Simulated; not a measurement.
# Cr4O6, PBE: a self-consistent calculation at fixed positions

Program: an electronic-structure code (development build), plane waves with its own PAW datasets. The cell is strained, with displaced atoms. It was generated, and needn't be a real material.

## Input

Lengths are in Å, energies in eV and positions fractional. Keys for the starting density, mixing and convergence are left out.

```yaml
crystal:
  lattice:
    - [2.578015, 4.499544, -0.0496]
    - [-2.56996, 4.494894, -0.129361]
    - [-2.499767, 1.402337, 4.413123]
  atoms:
    - { symbol: Cr, position: [0.382104, 0.283879, 0.042177] }
    - { symbol: Cr, position: [0.158704, 0.706854, 0.449627] }
    - { symbol: Cr, position: [0.637158, 0.725587, 0.954481] }
    - { symbol: Cr, position: [0.830222, 0.32721, 0.523141] }
    - { symbol: O, position: [0.559457, 0.176246, 0.778406] }
    - { symbol: O, position: [0.24268, 0.81667, 0.724404] }
    - { symbol: O, position: [0.946818, 0.478467, 0.79187] }
    - { symbol: O, position: [0.461644, 0.832018, 0.245464] }
    - { symbol: O, position: [0.735208, 0.161262, 0.280839] }
    - { symbol: O, position: [0.045645, 0.506906, 0.234779] }
kpoints:
  mp_grid: { grid: [4, 5, 4], shift: [0.5, 0.0, 0.5] }
magnetization:
  spin_polarized: false
scf:
  occupations: { method: fermi_dirac }
  lower_state_search: "off"
hamiltonian:
  pseudopotentials: { kind: paw }
  xc: pbe
basis:
  ecutwfc: 420
```

## Result

- Free energy: -16914.8915 eV per cell, -1691.4892 eV per atom (its zero depends on the PAW datasets)
- Energy extrapolated to zero smearing: -16914.6189 eV per cell
- Valence electrons: 92
- k-points at the start of the run: 40
- Spin: not polarised

Electrons near each atom are the smooth valence density's integral over a sphere (radii in Å: Cr 1.40, O 0.95). The spheres may overlap, only waves up to 11 Å⁻¹ are summed, and the values aren't ionic charges.

| Atom | Electrons |
|---|---|
| Cr 1 | 14.49 |
| Cr 2 | 13.70 |
| Cr 3 | 14.08 |
| Cr 4 | 13.69 |
| O 5 | 5.74 |
| O 6 | 5.68 |
| O 7 | 5.64 |
| O 8 | 5.73 |
| O 9 | 5.71 |
| O 10 | 5.67 |

Long-wave Fourier components of the smooth valence density, as its integral over the cell times exp(-iG·r), in electrons:

| h k l | d, Å | Re | Im |
|---|---|---|---|
| 0 0 1 | 4.478 | 0.91 | -1.86 |
| 1 1 0 | 4.316 | -1.84 | 0.92 |
| 1 0 0 | 4.252 | -4.20 | 2.22 |
| 0 1 1 | 4.174 | 1.60 | -1.53 |
| 0 1 0 | 3.801 | -12.2 | 0.72 |
| 1 0 -1 | 3.710 | -19.2 | 0.70 |
| 1 1 1 | 3.667 | -19.8 | 2.47 |
| 1 1 -1 | 2.745 | -28.6 | 1.84 |
| 1 0 1 | 2.695 | -22.9 | 0.30 |
| 0 1 2 | 2.623 | -19.3 | -1.30 |
| 2 1 0 | 2.592 | 22.0 | -4.40 |
| 1 2 1 | 2.586 | 21.1 | -3.69 |
| 1 -1 -1 | 2.573 | 21.0 | -0.17 |
| 0 1 -1 | 2.352 | 1.48 | -0.56 |

This state isn't known to be the ground state.
